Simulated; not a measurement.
# Cl6HfTe4, PBE: a self-consistent calculation at fixed positions

Program: an electronic-structure code (development build), plane waves with its own PAW datasets. The cell is strained, with displaced atoms. It was generated, and needn't be a real material.

## Input

Lengths are in Å, energies in eV and positions fractional. Keys for the starting density, mixing and convergence are left out.

```yaml
crystal:
  lattice:
    - [6.885495, 0.136307, 0.015091]
    - [0.773417, 6.626691, -0.017596]
    - [2.033319, 1.973788, 7.127066]
  atoms:
    - { symbol: Cl, position: [0.169026, 0.649785, 0.121474] }
    - { symbol: Cl, position: [0.874, 0.379613, 0.863952] }
    - { symbol: Hf, position: [0.016355, 0.049705, 0.958816] }
    - { symbol: Cl, position: [0.202768, 0.027514, 0.689393] }
    - { symbol: Cl, position: [0.750068, 0.009889, 0.316524] }
    - { symbol: Cl, position: [0.31114, 0.186982, 0.06138] }
    - { symbol: Cl, position: [0.72373, 0.886729, 0.907941] }
    - { symbol: Te, position: [0.530297, 0.434926, 0.266654] }
    - { symbol: Te, position: [0.484724, 0.595029, 0.744635] }
    - { symbol: Te, position: [0.265984, 0.677651, 0.428881] }
    - { symbol: Te, position: [0.740515, 0.317823, 0.530407] }
kpoints:
  mp_grid: { grid: [3, 3, 3], shift: [0.5, 0.0, 0.0] }
magnetization:
  spin_polarized: false
scf:
  occupations: { method: fermi_dirac }
  lower_state_search: "off"
hamiltonian:
  pseudopotentials: { kind: paw }
  xc: pbe
basis:
  ecutwfc: 420
```

## Result

- Free energy: -50126.0441 eV per cell, -4556.9131 eV per atom (its zero depends on the PAW datasets)
- Energy extrapolated to zero smearing: -50126.0261 eV per cell
- Valence electrons: 132
- k-points at the start of the run: 14
- Spin: not polarised

Electrons near each atom are the smooth valence density's integral over a sphere (radii in Å: Cl 1.28, Hf 1.40, Te 1.40). The spheres may overlap, only waves up to 11 Å⁻¹ are summed, and the values aren't ionic charges.

| Atom | Electrons |
|---|---|
| Cl 1 | 6.20 |
| Cl 2 | 6.31 |
| Hf 3 | 24.05 |
| Cl 4 | 6.40 |
| Cl 5 | 6.17 |
| Cl 6 | 6.17 |
| Cl 7 | 6.19 |
| Te 8 | 14.08 |
| Te 9 | 13.89 |
| Te 10 | 14.01 |
| Te 11 | 13.96 |

Long-wave Fourier components of the smooth valence density, as its integral over the cell times exp(-iG·r), in electrons:

| h k l | d, Å | Re | Im |
|---|---|---|---|
| 0 0 1 | 7.128 | 8.84 | 4.18 |
| 1 0 0 | 6.614 | -1.01 | -1.33 |
| 0 1 0 | 6.384 | -2.91 | -7.30 |
| 1 0 1 | 5.581 | 21.5 | 3.81 |
| 0 1 1 | 5.519 | 28.3 | 2.94 |
| 1 1 1 | 4.864 | 16.8 | -5.86 |
| 1 1 0 | 4.746 | 59.4 | -9.04 |
| 1 -1 0 | 4.455 | 17.0 | 7.90 |
| 1 0 -1 | 4.345 | 29.1 | -12.6 |
| 0 1 -1 | 4.241 | 27.3 | -13.3 |
| 1 -1 -1 | 3.804 | 39.2 | -4.18 |
| 1 -1 1 | 3.752 | 27.5 | 12.9 |
| 0 0 2 | 3.564 | 10.5 | 16.5 |
| 1 1 2 | 3.547 | 4.35 | 9.18 |

This state isn't known to be the ground state.
